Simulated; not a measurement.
# Au2InNd, r2SCAN: a self-consistent calculation at fixed positions

Program: an electronic-structure code (development build), plane waves with its own PAW datasets. The cell is strained, with displaced atoms. It was generated, and needn't be a real material.

## Input

Lengths are in Å, energies in eV and positions fractional. Keys for the starting density, mixing and convergence are left out.

```yaml
crystal:
  lattice:
    - [-0.003758, 3.464205, 3.463378]
    - [3.461723, 0.00061, 3.459009]
    - [3.466721, 3.464835, -0.004388]
  atoms:
    - { symbol: Au, position: [0.222292, 0.277604, 0.260696] }
    - { symbol: Au, position: [0.709388, 0.697556, 0.771091] }
    - { symbol: In, position: [0.04454, 0.941963, 0.990005] }
    - { symbol: Nd, position: [0.558923, 0.469337, 0.50897] }
kpoints:
  mp_grid: { grid: [5, 5, 5], shift: [0.0, 0.0, 0.0] }
magnetization:
  spin_polarized: false
scf:
  occupations: { method: fermi_dirac }
  lower_state_search: standard
hamiltonian:
  pseudopotentials: { kind: paw }
  xc: r2scan
basis:
  ecutwfc: 500
```

## Result

- Free energy: -39283.1069 eV per cell, -9820.7767 eV per atom (its zero depends on the PAW datasets)
- Energy extrapolated to zero smearing: -39282.9147 eV per cell
- Valence electrons: 65
- k-points at the start of the run: 63
- Spin: not polarised

Electrons near each atom are the smooth valence density's integral over a sphere (radii in Å: Au 1.40, In 1.40, Nd 1.40). The spheres may overlap, only waves up to 11 Å⁻¹ are summed, and the values aren't ionic charges.

| Atom | Electrons |
|---|---|
| Au 1 | 18.04 |
| Au 2 | 18.06 |
| In 3 | 11.58 |
| Nd 4 | 11.74 |

Long-wave Fourier components of the smooth valence density, as the integral over the cell of the density times exp(-iG·r), in electrons:

| h k l | d, Å | Re | Im |
|---|---|---|---|
| 0 0 1 | 4.004 | 1.46 | 0.98 |
| 1 0 0 | 4.003 | -0.35 | 0.39 |
| 1 1 1 | 3.998 | 7.90 | 4.86 |
| 0 1 0 | 3.997 | -7.02 | 1.07 |
| 0 1 1 | 3.466 | -10.3 | 5.13 |
| 1 0 1 | 3.464 | -10.9 | -8.08 |
| 1 1 0 | 3.463 | -8.09 | -7.95 |
| 1 0 -1 | 2.453 | 28.4 | 2.34 |
| 1 1 2 | 2.451 | 29.0 | 1.66 |
| 1 -1 0 | 2.450 | 27.3 | -3.68 |
| 0 1 -1 | 2.449 | 28.4 | 6.22 |
| 2 1 1 | 2.449 | 26.6 | 3.70 |
| 1 2 1 | 2.447 | 26.0 | 7.25 |
| 0 1 2 | 2.091 | 3.81 | 1.74 |

This state isn't known to be the ground state. Spin polarisation was switched off, and a magnetic state may lie much lower.
